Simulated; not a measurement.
# CeCl2, r2SCAN: a self-consistent calculation at fixed positions

Program: an electronic-structure code (development build), plane waves with its own PAW datasets. The system is an isolated atom, molecule or cluster in a periodic box.

## Input

Lengths are in Å, energies in eV and positions fractional. Keys for the starting density, mixing and convergence are left out.

```yaml
crystal:
  lattice:
    - [16.993859, 0.0, 0.0]
    - [0.0, 16.993859, 0.0]
    - [0.0, 0.0, 16.993859]
  atoms:
    - { symbol: Ce, position: [0.5, 0.5, 0.5], spin: 1 }
    - { symbol: Cl, position: [0.653102803, 0.5, 0.606212087] }
    - { symbol: Cl, position: [0.346897197, 0.5, 0.606212087] }
kpoints:
  mp_grid: { grid: [1, 1, 1], shift: [0.0, 0.0, 0.0] }
magnetization:
  spin_polarized: true
scf:
  occupations: { method: fermi_dirac }
hamiltonian:
  pseudopotentials: { kind: paw }
  xc: r2scan
basis:
  ecutwfc: 500
```

## Result

- Free energy: -8758.9257 eV per cell, -2919.6419 eV per atom (its zero depends on the PAW datasets)
- Energy extrapolated to zero smearing: -8758.9062 eV per cell
- Valence electrons: 26
- k-points at the start of the run: 1
- Spin: collinear
- Total spin moment of the cell: about 2.0 μB

Electrons near each atom are the smooth valence density's integral over a sphere (radii in Å: Ce 1.40, Cl 1.28). The spheres may overlap, only waves up to 11 Å⁻¹ are summed, and the values aren't ionic charges. The spin moments are the program's own, from other spheres that don't overlap.

| Atom | Electrons | Spin moment, μB |
|---|---|---|
| Ce 1 | 9.27 | 1.73 |
| Cl 2 | 6.13 | -0.03 |
| Cl 3 | 6.13 | -0.03 |

Long-wave Fourier components of the smooth valence density, as its integral over the cell times exp(-iG·r), in electrons:

| h k l | d, Å | Re | Im |
|---|---|---|---|
| 0 0 1 | 16.994 | -22.2 | 9.15 |
| 0 1 0 | 16.994 | -25.3 | 0.00 |
| 1 0 0 | 16.994 | -19.0 | 0.00 |
| 0 1 1 | 12.017 | 21.6 | -8.92 |
| 0 1 -1 | 12.017 | 21.6 | 8.92 |
| 1 0 1 | 12.017 | 16.8 | -5.16 |
| 1 0 -1 | 12.017 | 16.8 | 5.16 |
| 1 1 0 | 12.017 | 18.5 | 0.00 |
| 1 -1 0 | 12.017 | 18.5 | 0.00 |
| 1 1 1 | 9.811 | -16.3 | 5.03 |
| 1 1 -1 | 9.811 | -16.3 | -5.03 |
| 1 -1 1 | 9.811 | -16.3 | 5.03 |
| 1 -1 -1 | 9.811 | -16.3 | -5.03 |
| 0 0 2 | 8.497 | 13.1 | -13.4 |

This state isn't known to be the ground state.
